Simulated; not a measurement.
# O8Ni4BaSr, a composed functional: a self-consistent calculation at fixed positions

Program: an electronic-structure code (development build), plane waves with its own PAW datasets. The cell is a known structure type with other elements put in, at an estimated volume. It was generated, and needn't be a real material.

## Input

Lengths are in Å, energies in eV and positions fractional. Keys for the starting density, mixing and convergence are left out.

```yaml
crystal:
  lattice:
    - [5.50215764, 0.0, 0.0]
    - [-2.75107882, 4.76500959, 0.0]
    - [0.0, 0.0, 8.1785281]
  atoms:
    - { symbol: O, position: [0.3333, 0.6667, 0.0] }
    - { symbol: O, position: [0.6667, 0.3333, 0.0] }
    - { symbol: O, position: [0.346, 0.0, 0.28] }
    - { symbol: O, position: [0.0, 0.346, 0.28] }
    - { symbol: O, position: [0.654, 0.654, 0.28] }
    - { symbol: O, position: [0.0, 0.654, 0.72] }
    - { symbol: O, position: [0.654, 0.0, 0.72] }
    - { symbol: O, position: [0.346, 0.346, 0.72] }
    - { symbol: Ni, position: [0.3333, 0.6667, 0.225] }
    - { symbol: Ni, position: [0.3333, 0.6667, 0.775] }
    - { symbol: Ni, position: [0.6667, 0.3333, 0.775] }
    - { symbol: Ni, position: [0.6667, 0.3333, 0.225] }
    - { symbol: Ba, position: [0.0, 0.0, 0.0] }
    - { symbol: Sr, position: [0.0, 0.0, 0.5] }
kpoints:
  mp_grid: { grid: [4, 4, 3], shift: [0.0, 0.0, 0.5] }
magnetization:
  spin_polarized: false
scf:
  occupations: { method: fermi_dirac }
  lower_state_search: "off"
hamiltonian:
  pseudopotentials: { kind: paw }
  xc: { exchange: r2scan, correlation: pbesol }
basis:
  ecutwfc: 500
```

## Result

- Free energy: -37493.1410 eV per cell, -2678.0815 eV per atom (its zero depends on the PAW datasets)
- Energy extrapolated to zero smearing: -37492.9966 eV per cell
- Valence electrons: 140
- k-points at the start of the run: 17
- Spin: not polarised

Electrons near each atom are the smooth valence density's integral over a sphere (radii in Å: O 0.95, Ni 1.38, Ba 1.40, Sr 1.40). The spheres may overlap, only waves up to 11 Å⁻¹ are summed, and the values aren't ionic charges.

| Atom | Electrons |
|---|---|
| O 1 | 5.63 |
| O 2 | 5.63 |
| O 3 | 5.67 |
| O 4 | 5.67 |
| O 5 | 5.67 |
| O 6 | 5.67 |
| O 7 | 5.67 |
| O 8 | 5.67 |
| Ni 9 | 18.46 |
| Ni 10 | 18.46 |
| Ni 11 | 18.46 |
| Ni 12 | 18.46 |
| Ba 13 | 7.34 |
| Sr 14 | 7.95 |

Long-wave Fourier components of the smooth valence density, as its integral over the cell times exp(-iG·r), in electrons:

| h k l | d, Å | Re | Im |
|---|---|---|---|
| 0 0 1 | 8.178 | 15.5 | 0.00 |
| 1 0 0 | 4.765 | -25.2 | 0.00 |
| 0 1 0 | 4.765 | -25.2 | 0.00 |
| 1 -1 0 | 4.765 | -25.3 | 0.00 |
| 0 1 1 | 4.117 | -10.6 | 0.00 |
| 0 1 -1 | 4.117 | -10.6 | 0.00 |
| 1 0 1 | 4.117 | -10.6 | 0.00 |
| 1 0 -1 | 4.117 | -10.6 | 0.00 |
| 1 -1 1 | 4.117 | -10.6 | 0.00 |
| 1 -1 -1 | 4.117 | -10.6 | 0.00 |
| 0 0 2 | 4.089 | -64.5 | 0.00 |
| 0 1 2 | 3.103 | 30.8 | 0.00 |
| 0 1 -2 | 3.103 | 30.8 | 0.00 |
| 1 0 2 | 3.103 | 30.8 | 0.00 |

This state isn't known to be the ground state.
